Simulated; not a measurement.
# HoInTl2, PBE: a self-consistent calculation at fixed positions

Program: an electronic-structure code (development build), plane waves with its own PAW datasets. The cell is a known structure type with other elements put in, then strained and with its atoms displaced. It was generated, and needn't be a real material.

## Input

Lengths are in Å, energies in eV and positions fractional. Keys for the starting density, mixing and convergence are left out.

```yaml
crystal:
  lattice:
    - [-0.105501, 3.66321, 3.609301]
    - [3.613122, -0.079366, 3.583166]
    - [3.669741, 3.693693, -0.135984]
  atoms:
    - { symbol: Ho, position: [0.008756, 0.043599, 0.965621] }
    - { symbol: In, position: [0.53058, 0.499459, 0.49822] }
    - { symbol: Tl, position: [0.28168, 0.281009, 0.208281] }
    - { symbol: Tl, position: [0.827788, 0.725684, 0.708868] }
kpoints:
  mp_grid: { grid: [4, 4, 4], shift: [0.5, 0.5, 0.5] }
magnetization:
  spin_polarized: false
scf:
  occupations: { method: fermi_dirac }
  lower_state_search: "off"
hamiltonian:
  pseudopotentials: { kind: paw }
  xc: pbe
basis:
  ecutwfc: 420
```

## Result

- Free energy: -39803.7154 eV per cell, -9950.9289 eV per atom (its zero depends on the PAW datasets)
- Energy extrapolated to zero smearing: -39803.3815 eV per cell
- Valence electrons: 60
- k-points at the start of the run: 32
- Spin: not polarised

Electrons near each atom are the smooth valence density's integral over a sphere (radii in Å: Ho 1.40, In 1.40, Tl 1.40). The spheres may overlap, only waves up to 11 Å⁻¹ are summed, and the values aren't ionic charges.

| Atom | Electrons |
|---|---|
| Ho 1 | 19.02 |
| In 2 | 11.44 |
| Tl 3 | 11.41 |
| Tl 4 | 11.43 |

Long-wave Fourier components of the smooth valence density, as its integral over the cell times exp(-iG·r), in electrons:

| h k l | d, Å | Re | Im |
|---|---|---|---|
| 0 0 1 | 4.349 | 6.45 | 3.45 |
| 1 0 0 | 4.301 | 9.46 | 0.08 |
| 0 1 0 | 4.259 | 2.93 | -4.44 |
| 1 1 1 | 4.139 | 7.23 | -0.20 |
| 1 0 1 | 3.717 | 7.32 | 2.30 |
| 0 1 1 | 3.691 | 8.12 | -4.70 |
| 1 1 0 | 3.660 | 7.54 | -0.66 |
| 1 0 -1 | 2.659 | 28.3 | -11.4 |
| 0 1 -1 | 2.648 | 28.9 | -9.13 |
| 1 -1 0 | 2.638 | 29.2 | -2.15 |
| 1 1 2 | 2.601 | 30.1 | 1.96 |
| 2 1 1 | 2.569 | 28.2 | -9.26 |
| 1 2 1 | 2.543 | 28.3 | -7.02 |
| 1 0 2 | 2.256 | 3.20 | 4.70 |

This state isn't known to be the ground state.
